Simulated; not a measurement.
# BaSnAg2S4, a composed functional: a self-consistent calculation at fixed positions

Program: an electronic-structure code (development build), plane waves with its own PAW datasets. The cell is a known structure type with other elements put in, at an estimated volume. It was generated, and needn't be a real material.

## Input

Lengths are in Å, energies in eV and positions fractional. Keys for the starting density, mixing and convergence are left out.

```yaml
crystal:
  lattice:
    - [-3.494257, 3.682833, 4.094411]
    - [3.494257, -3.682833, 4.094411]
    - [3.494257, 3.682833, -4.094411]
  atoms:
    - { symbol: Ba, position: [0.0, 0.0, 0.0] }
    - { symbol: Sn, position: [0.5, 0.5, 0.0] }
    - { symbol: Ag, position: [0.69269, 0.19269, 0.5] }
    - { symbol: Ag, position: [0.30731, 0.80731, 0.5] }
    - { symbol: S, position: [0.52386, 0.53313, 0.40103] }
    - { symbol: S, position: [0.1321, 0.12283, 0.59897] }
    - { symbol: S, position: [0.47614, 0.87717, 0.00927] }
    - { symbol: S, position: [0.8679, 0.46687, 0.99073] }
kpoints:
  mp_grid: { grid: [4, 4, 4], shift: [0.5, 0.5, 0.5] }
magnetization:
  spin_polarized: false
scf:
  occupations: { method: cold, width: 0.2478 }
  lower_state_search: "off"
hamiltonian:
  pseudopotentials: { kind: paw }
  xc: { exchange: { b88: 0.81, rpbe: 0.19 }, correlation: pbe }
basis:
  ecutwfc: 420
```

## Result

- Free energy: -30854.5937 eV per cell, -3856.8242 eV per atom (its zero depends on the PAW datasets)
- Energy extrapolated to zero smearing: -30854.5937 eV per cell
- Valence electrons: 86
- k-points at the start of the run: 17
- Spin: not polarised

Electrons near each atom are the smooth valence density's integral over a sphere (radii in Å: Ba 1.40, Sn 1.40, Ag 1.40, S 1.32). The spheres may overlap, only waves up to 11 Å⁻¹ are summed, and the values aren't ionic charges.

| Atom | Electrons |
|---|---|
| Ba 1 | 7.31 |
| Sn 2 | 12.26 |
| Ag 3 | 17.98 |
| Ag 4 | 17.98 |
| S 5 | 5.30 |
| S 6 | 5.30 |
| S 7 | 5.30 |
| S 8 | 5.30 |

Long-wave Fourier components of the smooth valence density, as its integral over the cell times exp(-iG·r), in electrons:

| h k l | d, Å | Re | Im |
|---|---|---|---|
| 0 1 -1 | 5.476 | -19.3 | 0.00 |
| 1 0 0 | 5.476 | -19.3 | 0.00 |
| 0 1 0 | 5.316 | 4.57 | 0.00 |
| 1 0 -1 | 5.316 | 4.57 | 0.00 |
| 0 0 1 | 5.070 | -13.3 | 0.00 |
| 1 -1 0 | 5.070 | -13.3 | 0.00 |
| 1 1 -1 | 4.094 | -16.0 | 0.00 |
| 1 -1 1 | 3.683 | 31.7 | 0.00 |
| 1 -1 -1 | 3.494 | 30.1 | 0.00 |
| 0 2 -1 | 3.185 | 31.4 | 8.79 |
| 1 1 0 | 3.185 | 31.4 | -8.79 |
| 1 1 -2 | 3.185 | 31.4 | -8.79 |
| 2 0 -1 | 3.185 | 31.4 | 8.79 |
| 0 1 -2 | 3.027 | 5.42 | 5.82 |

This state isn't known to be the ground state.
